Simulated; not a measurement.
# O2Cd2F2Ca2, PBE: a self-consistent calculation at fixed positions

Program: an electronic-structure code (development build), plane waves with its own PAW datasets. The cell is a known structure type with other elements put in, at an estimated volume. It was generated, and needn't be a real material.

## Input

Lengths are in Å, energies in eV and positions fractional. Keys for the starting density, mixing and convergence are left out.

```yaml
crystal:
  lattice:
    - [2.580983, 2.580983, 0.0]
    - [2.580983, -2.580983, 0.0]
    - [0.0, 0.0, -13.087894]
  atoms:
    - { symbol: O, position: [0.25, 0.25, 0.0] }
    - { symbol: O, position: [0.75, 0.75, 0.0] }
    - { symbol: Cd, position: [0.25, 0.75, 0.9051] }
    - { symbol: Cd, position: [0.75, 0.25, 0.0949] }
    - { symbol: F, position: [0.25, 0.25, 0.5] }
    - { symbol: F, position: [0.75, 0.75, 0.5] }
    - { symbol: Ca, position: [0.25, 0.75, 0.5994] }
    - { symbol: Ca, position: [0.75, 0.25, 0.4006] }
kpoints:
  mp_grid: { grid: [5, 5, 2], shift: [0.5, 0.5, 0.5] }
magnetization:
  spin_polarized: false
scf:
  occupations: { method: cold, width: 0.0718 }
  lower_state_search: "off"
hamiltonian:
  pseudopotentials: { kind: paw }
  xc: pbe
basis:
  ecutwfc: 420
```

## Result

- Free energy: -22894.7962 eV per cell, -2861.8495 eV per atom (its zero depends on the PAW datasets)
- Energy extrapolated to zero smearing: -22894.7958 eV per cell
- Valence electrons: 86
- k-points at the start of the run: 6
- Spin: not polarised

Electrons near each atom are the smooth valence density's integral over a sphere (radii in Å: O 0.95, Cd 1.40, F 0.96, Ca 1.40). The spheres may overlap, only waves up to 11 Å⁻¹ are summed, and the values aren't ionic charges.

| Atom | Electrons |
|---|---|
| O 1 | 5.56 |
| O 2 | 5.56 |
| Cd 3 | 18.75 |
| Cd 4 | 18.75 |
| F 5 | 6.78 |
| F 6 | 6.78 |
| Ca 7 | 8.55 |
| Ca 8 | 8.55 |

Long-wave Fourier components of the smooth valence density, as its integral over the cell times exp(-iG·r), in electrons:

| h k l | d, Å | Re | Im |
|---|---|---|---|
| 0 0 1 | 13.088 | 14.9 | 0.00 |
| 0 0 2 | 6.544 | 43.4 | 0.00 |
| 0 0 3 | 4.363 | -4.71 | 0.00 |
| 0 1 1 | 3.516 | -23.8 | 0.00 |
| 0 1 -1 | 3.516 | 23.8 | 0.00 |
| 1 0 1 | 3.516 | 23.8 | 0.00 |
| 1 0 -1 | 3.516 | -23.8 | 0.00 |
| 0 0 4 | 3.272 | -9.16 | 0.00 |
| 0 1 2 | 3.188 | -14.8 | 0.00 |
| 0 1 -2 | 3.188 | 14.8 | 0.00 |
| 1 0 2 | 3.188 | 14.8 | 0.00 |
| 1 0 -2 | 3.188 | -14.8 | 0.00 |
| 0 1 3 | 2.800 | -35.2 | 0.00 |
| 0 1 -3 | 2.800 | 35.2 | 0.00 |

This state isn't known to be the ground state.
